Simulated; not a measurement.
# Se4CrNb2, r2SCAN: a self-consistent calculation at fixed positions

Program: an electronic-structure code (development build), plane waves with its own PAW datasets. The cell is strained, with displaced atoms. It was generated, and needn't be a real material.

## Input

Lengths are in Å, energies in eV and positions fractional. Keys for the starting density, mixing and convergence are left out.

```yaml
crystal:
  lattice:
    - [-0.040787, 3.457599, 0.040541]
    - [4.207633, -1.711372, 5.959915]
    - [2.687145, -0.099623, -5.606537]
  atoms:
    - { symbol: Se, position: [0.673007, 0.27103, 0.966587] }
    - { symbol: Se, position: [0.391711, 0.712607, 0.003033] }
    - { symbol: Cr, position: [0.991926, 0.012306, 0.002835] }
    - { symbol: Se, position: [0.909442, 0.782243, 0.543633] }
    - { symbol: Se, position: [0.075089, 0.198507, 0.406611] }
    - { symbol: Nb, position: [0.264615, 0.514007, 0.301314] }
    - { symbol: Nb, position: [0.759959, 0.491892, 0.687147] }
kpoints:
  mp_grid: { grid: [5, 3, 4], shift: [0.5, 0.0, 0.5] }
magnetization:
  spin_polarized: false
scf:
  occupations: { method: cold, width: 0.1045 }
  lower_state_search: "off"
hamiltonian:
  pseudopotentials: { kind: paw }
  xc: r2scan
basis:
  ecutwfc: 500
```

## Result

- Free energy: -34426.3013 eV per cell, -4918.0430 eV per atom (its zero depends on the PAW datasets)
- Energy extrapolated to zero smearing: -34426.3048 eV per cell
- Valence electrons: 104
- k-points at the start of the run: 30
- Spin: not polarised

Electrons near each atom are the smooth valence density's integral over a sphere (radii in Å: Se 1.40, Cr 1.40, Nb 1.40). The spheres may overlap, only waves up to 11 Å⁻¹ are summed, and the values aren't ionic charges.

| Atom | Electrons |
|---|---|
| Se 1 | 15.25 |
| Se 2 | 15.28 |
| Cr 3 | 13.40 |
| Se 4 | 15.35 |
| Se 5 | 15.36 |
| Nb 6 | 11.48 |
| Nb 7 | 11.43 |

Long-wave Fourier components of the smooth valence density, as the integral over the cell of the density times exp(-iG·r), in electrons:

| h k l | d, Å | Re | Im |
|---|---|---|---|
| 0 1 0 | 6.360 | -7.12 | -0.39 |
| 0 1 -1 | 5.743 | 14.8 | -1.16 |
| 0 0 1 | 5.415 | 7.32 | -1.81 |
| 0 2 -1 | 3.628 | 9.29 | -2.19 |
| 0 1 1 | 3.384 | 0.18 | -4.34 |
| 1 -1 0 | 3.345 | 10.9 | 4.95 |
| 1 0 0 | 3.325 | 15.4 | 4.49 |
| 0 2 0 | 3.180 | -16.6 | -6.65 |
| 0 1 -2 | 3.099 | -0.44 | 3.04 |
| 1 0 -1 | 3.061 | -1.77 | 4.13 |
| 1 -1 1 | 2.978 | 2.79 | 1.60 |
| 0 2 -2 | 2.871 | -38.6 | 5.46 |
| 1 1 -1 | 2.787 | 28.9 | -3.82 |
| 1 -2 1 | 2.746 | 32.0 | -0.84 |

This state isn't known to be the ground state. Spin polarisation was switched off, and a magnetic state may lie much lower.
